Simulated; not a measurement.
# Ba2Ni2F8, PBE: a self-consistent calculation at fixed positions

Program: an electronic-structure code (development build), plane waves with its own PAW datasets. The cell is disordered. It was generated, and needn't be a real material.

## Input

Lengths are in Å, energies in eV and positions fractional. Keys for the starting density, mixing and convergence are left out.

```yaml
crystal:
  lattice:
    - [5.199554, -0.865919, -1.481407]
    - [-1.11937, 5.301331, -1.087152]
    - [-0.176574, -0.51167, 7.151633]
  atoms:
    - { symbol: Ba, position: [0.031171, 0.572081, 0.837264] }
    - { symbol: Ba, position: [0.195976, 0.620679, 0.381819] }
    - { symbol: Ni, position: [0.38679, 0.206643, 0.928379] }
    - { symbol: Ni, position: [0.726999, 0.984835, 0.849031] }
    - { symbol: F, position: [0.127591, 0.087977, 0.12512] }
    - { symbol: F, position: [0.868606, 0.828582, 0.56656] }
    - { symbol: F, position: [0.750061, 0.844922, 0.179599] }
    - { symbol: F, position: [0.123793, 0.136246, 0.611422] }
    - { symbol: F, position: [0.700476, 0.047865, 0.557642] }
    - { symbol: F, position: [0.077302, 0.084042, 0.353195] }
    - { symbol: F, position: [0.698533, 0.133729, 0.149987] }
    - { symbol: F, position: [0.742822, 0.244881, 0.40968] }
kpoints:
  mp_grid: { grid: [4, 4, 3], shift: [0.0, 0.0, 0.0] }
magnetization:
  spin_polarized: false
scf:
  occupations: { method: fermi_dirac }
  lower_state_search: "off"
hamiltonian:
  pseudopotentials: { kind: paw }
  xc: pbe
basis:
  ecutwfc: 420
```

## Result

- Free energy: -30029.9053 eV per cell, -2502.4921 eV per atom (its zero depends on the PAW datasets)
- Energy extrapolated to zero smearing: -30029.7217 eV per cell
- Valence electrons: 112
- k-points at the start of the run: 26
- Spin: not polarised

Electrons near each atom are the smooth valence density's integral over a sphere (radii in Å: Ba 1.40, Ni 1.38, F 0.96). The spheres may overlap, only waves up to 11 Å⁻¹ are summed, and the values aren't ionic charges.

| Atom | Electrons |
|---|---|
| Ba 1 | 7.37 |
| Ba 2 | 7.30 |
| Ni 3 | 17.12 |
| Ni 4 | 17.19 |
| F 5 | 6.64 |
| F 6 | 6.69 |
| F 7 | 6.63 |
| F 8 | 6.65 |
| F 9 | 6.67 |
| F 10 | 6.63 |
| F 11 | 6.65 |
| F 12 | 6.63 |

Long-wave Fourier components of the smooth valence density, as its integral over the cell times exp(-iG·r), in electrons:

| h k l | d, Å | Re | Im |
|---|---|---|---|
| 0 0 1 | 6.387 | 7.56 | 6.56 |
| 0 1 0 | 4.908 | 42.4 | -20.3 |
| 0 1 -1 | 4.863 | 6.18 | -14.1 |
| 1 0 -1 | 4.863 | -13.6 | 1.53 |
| 1 0 0 | 4.831 | 8.34 | 16.0 |
| 1 -1 0 | 4.418 | 9.49 | 11.1 |
| 1 -1 -1 | 3.666 | 4.93 | -7.58 |
| 1 -1 1 | 3.602 | 2.59 | -6.98 |
| 0 1 1 | 3.337 | 5.55 | -4.27 |
| 1 0 -2 | 3.319 | -10.7 | 2.74 |
| 0 1 -2 | 3.295 | -6.83 | -6.32 |
| 1 0 1 | 3.289 | -18.5 | -9.56 |
| 1 1 -1 | 3.275 | -3.86 | 27.3 |
| 0 0 2 | 3.193 | 7.30 | 13.3 |

This state isn't known to be the ground state.
